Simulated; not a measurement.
# CeP2O6H2, PBE: a self-consistent calculation at fixed positions

Program: an electronic-structure code (development build), plane waves with its own PAW datasets. The cell is strained, with displaced atoms. It was generated, and needn't be a real material.

## Input

Lengths are in Å, energies in eV and positions fractional. Keys for the starting density, mixing and convergence are left out.

```yaml
crystal:
  lattice:
    - [2.900208, 5.00627, -4.3e-05]
    - [-2.915394, 5.015037, -0.004049]
    - [0.003952, -0.002331, 5.727983]
  atoms:
    - { symbol: Ce, position: [0.999197, 0.998592, 0.496082] }
    - { symbol: P, position: [0.657505, 0.66121, 0.206419] }
    - { symbol: P, position: [0.337786, 0.337397, 0.808217] }
    - { symbol: O, position: [0.803073, 0.814835, 0.259882] }
    - { symbol: O, position: [0.354303, 0.809397, 0.275602] }
    - { symbol: O, position: [0.82268, 0.382668, 0.276692] }
    - { symbol: O, position: [0.635578, 0.183736, 0.737223] }
    - { symbol: O, position: [0.199846, 0.175369, 0.730057] }
    - { symbol: O, position: [0.187519, 0.636463, 0.73052] }
    - { symbol: H, position: [0.658167, 0.683386, 0.929658] }
    - { symbol: H, position: [0.324495, 0.336608, 0.06713] }
kpoints:
  mp_grid: { grid: [4, 4, 3], shift: [0.5, 0.5, 0.5] }
magnetization:
  spin_polarized: false
scf:
  occupations: { method: fermi_dirac }
  lower_state_search: "off"
hamiltonian:
  pseudopotentials: { kind: paw }
  xc: pbe
basis:
  ecutwfc: 420
```

## Result

- Free energy: -11530.8923 eV per cell, -1048.2629 eV per atom (its zero depends on the PAW datasets)
- Energy extrapolated to zero smearing: -11530.8905 eV per cell
- Valence electrons: 60
- k-points at the start of the run: 24
- Spin: not polarised

Electrons near each atom are the smooth valence density's integral over a sphere (radii in Å: Ce 1.40, P 1.39, O 0.95, H 0.66). The spheres may overlap, only waves up to 11 Å⁻¹ are summed, and the values aren't ionic charges.

| Atom | Electrons |
|---|---|
| Ce 1 | 9.29 |
| P 2 | 8.70 |
| P 3 | 8.13 |
| O 4 | 5.87 |
| O 5 | 5.85 |
| O 6 | 5.95 |
| O 7 | 5.85 |
| O 8 | 5.82 |
| O 9 | 5.83 |
| H 10 | 0.65 |
| H 11 | 0.71 |

Long-wave Fourier components of the smooth valence density, as its integral over the cell times exp(-iG·r), in electrons:

| h k l | d, Å | Re | Im |
|---|---|---|---|
| 0 0 1 | 5.728 | -8.78 | -0.20 |
| 0 1 0 | 5.037 | 5.13 | 0.83 |
| 1 0 0 | 5.023 | 4.83 | -0.43 |
| 1 1 0 | 5.011 | 5.48 | -0.21 |
| 0 1 -1 | 3.785 | -21.9 | -1.02 |
| 0 1 1 | 3.779 | 6.98 | 0.66 |
| 1 0 1 | 3.778 | 6.27 | -0.55 |
| 1 0 -1 | 3.775 | -21.9 | 1.00 |
| 1 1 -1 | 3.773 | 6.55 | 0.48 |
| 1 1 1 | 3.770 | -22.5 | 1.30 |
| 1 -1 0 | 2.908 | 0.32 | -0.54 |
| 1 2 0 | 2.900 | 0.79 | 1.56 |
| 2 1 0 | 2.893 | 0.60 | -1.70 |
| 0 0 2 | 2.864 | -22.3 | 0.94 |

This state isn't known to be the ground state.
